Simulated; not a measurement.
# N2C, a composed functional: a self-consistent calculation at fixed positions

Program: an electronic-structure code (development build), plane waves with its own PAW datasets. The cell is a known structure type with other elements put in, at an estimated volume. It was generated, and needn't be a real material.

## Input

Lengths are in Å, energies in eV and positions fractional. Keys for the starting density, mixing and convergence are left out.

```yaml
crystal:
  lattice:
    - [0.0, 2.492221, 2.492221]
    - [2.492221, 0.0, 2.492221]
    - [2.492221, 2.492221, 0.0]
  atoms:
    - { symbol: "N", position: [0.25, 0.25, 0.25] }
    - { symbol: "N", position: [0.75, 0.75, 0.75] }
    - { symbol: C, position: [0.0, 0.0, 0.0] }
kpoints:
  mp_grid: { grid: [4, 4, 4], shift: [0, 0, 0] }
magnetization:
  spin_polarized: false
scf:
  occupations: { method: methfessel_paxton, width: 0.1361 }
hamiltonian:
  pseudopotentials: { kind: paw }
  xc:
    exchange: pbe
    correlation: pbe
    exx: { coeff: 0.128, omega: 0.122 }
basis:
  ecutwfc: 420
```

## Result

The hybrid ran on the mesh above. Its free energy and density were then corrected to a 6×6×6 mesh, by adding the change that a PBE run showed between the two meshes.

- Free energy: -1004.8254 eV per cell, -334.9418 eV per atom (its zero depends on the PAW datasets)
- Valence electrons: 14
- k-points at the start of the run: 8
- Spin: not polarised

Electrons near each atom are the smooth valence density's integral over a sphere (radii in Å: N 1.02, C 1.06). The spheres may overlap, only waves up to 11 Å⁻¹ are summed, and the values aren't ionic charges.

| Atom | Electrons |
|---|---|
| N 1 | 4.21 |
| N 2 | 4.21 |
| C 3 | 3.00 |

Long-wave Fourier components of the smooth valence density, as its integral over the cell times exp(-iG·r), in electrons:

| h k l | d, Å | Re | Im |
|---|---|---|---|
| 0 0 1 | 2.878 | 1.96 | 0.00 |
| 0 1 0 | 2.878 | 1.96 | 0.00 |
| 1 0 0 | 2.878 | 1.96 | 0.00 |
| 1 1 1 | 2.878 | 1.96 | 0.00 |
| 0 1 1 | 2.492 | -3.67 | 0.00 |
| 1 0 1 | 2.492 | -3.67 | 0.00 |
| 1 1 0 | 2.492 | -3.67 | 0.00 |
| 0 1 -1 | 1.762 | 3.60 | 0.00 |
| 1 0 -1 | 1.762 | 3.60 | 0.00 |
| 1 1 2 | 1.762 | 3.60 | 0.00 |
| 1 -1 0 | 1.762 | 3.60 | 0.00 |
| 1 2 1 | 1.762 | 3.60 | 0.00 |
| 2 1 1 | 1.762 | 3.60 | 0.00 |
| 0 1 2 | 1.503 | 0.32 | 0.00 |

This state isn't known to be the ground state.
